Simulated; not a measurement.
# Si2Ni2Yb2, PBE: a self-consistent calculation at fixed positions

Program: an electronic-structure code (development build), plane waves with its own PAW datasets. The cell is a known structure type with other elements put in, then strained and with its atoms displaced. It was generated, and needn't be a real material.

## Input

Lengths are in Å, energies in eV and positions fractional. Keys for the starting density, mixing and convergence are left out.

```yaml
crystal:
  lattice:
    - [-2.069303, 3.332831, 3.585494]
    - [4.161823, 0.010011, 0.004196]
    - [2.085293, 3.346022, -3.588444]
  atoms:
    - { symbol: Si, position: [0.636382, 0.38016, 0.029509] }
    - { symbol: Si, position: [0.015202, 0.273337, 0.36839] }
    - { symbol: Ni, position: [0.224568, 0.941201, 0.233686] }
    - { symbol: Ni, position: [0.816018, 0.04745, 0.819586] }
    - { symbol: Yb, position: [0.619134, 0.651039, 0.356316] }
    - { symbol: Yb, position: [0.227253, 0.767537, 0.796538] }
kpoints:
  mp_grid: { grid: [4, 5, 4], shift: [0.0, 0.5, 0.5] }
magnetization:
  spin_polarized: false
scf:
  occupations: { method: fermi_dirac }
  lower_state_search: "off"
hamiltonian:
  pseudopotentials: { kind: paw }
  xc: pbe
basis:
  ecutwfc: 420
```

## Result

- Free energy: -40543.5820 eV per cell, -6757.2637 eV per atom (its zero depends on the PAW datasets)
- Energy extrapolated to zero smearing: -40543.4429 eV per cell
- Valence electrons: 92
- k-points at the start of the run: 40
- Spin: not polarised

Electrons near each atom are the smooth valence density's integral over a sphere (radii in Å: Si 1.40, Ni 1.38, Yb 1.40). The spheres may overlap, only waves up to 11 Å⁻¹ are summed, and the values aren't ionic charges.

| Atom | Electrons |
|---|---|
| Si 1 | 3.65 |
| Si 2 | 3.58 |
| Ni 3 | 17.87 |
| Ni 4 | 17.67 |
| Yb 5 | 22.37 |
| Yb 6 | 22.15 |

Long-wave Fourier components of the smooth valence density, as its integral over the cell times exp(-iG·r), in electrons:

| h k l | d, Å | Re | Im |
|---|---|---|---|
| 0 0 1 | 4.892 | 2.50 | -0.33 |
| 1 0 0 | 4.888 | -2.12 | -5.72 |
| 0 1 0 | 3.604 | 17.9 | 31.0 |
| 1 -1 -1 | 3.597 | 3.89 | 24.4 |
| 1 0 -1 | 3.589 | 9.20 | -22.2 |
| 0 1 1 | 3.540 | 15.5 | 4.45 |
| 1 -1 0 | 3.525 | -1.28 | -0.68 |
| 1 0 1 | 3.339 | 9.31 | 7.49 |
| 1 1 0 | 2.522 | 27.5 | -15.9 |
| 1 -1 -2 | 2.519 | 23.5 | -1.90 |
| 0 1 -1 | 2.518 | 8.88 | -11.8 |
| 2 -1 -1 | 2.512 | 12.1 | -5.01 |
| 1 1 1 | 2.454 | -20.9 | 28.2 |
| 0 1 2 | 2.453 | -33.4 | -17.3 |

This state isn't known to be the ground state.
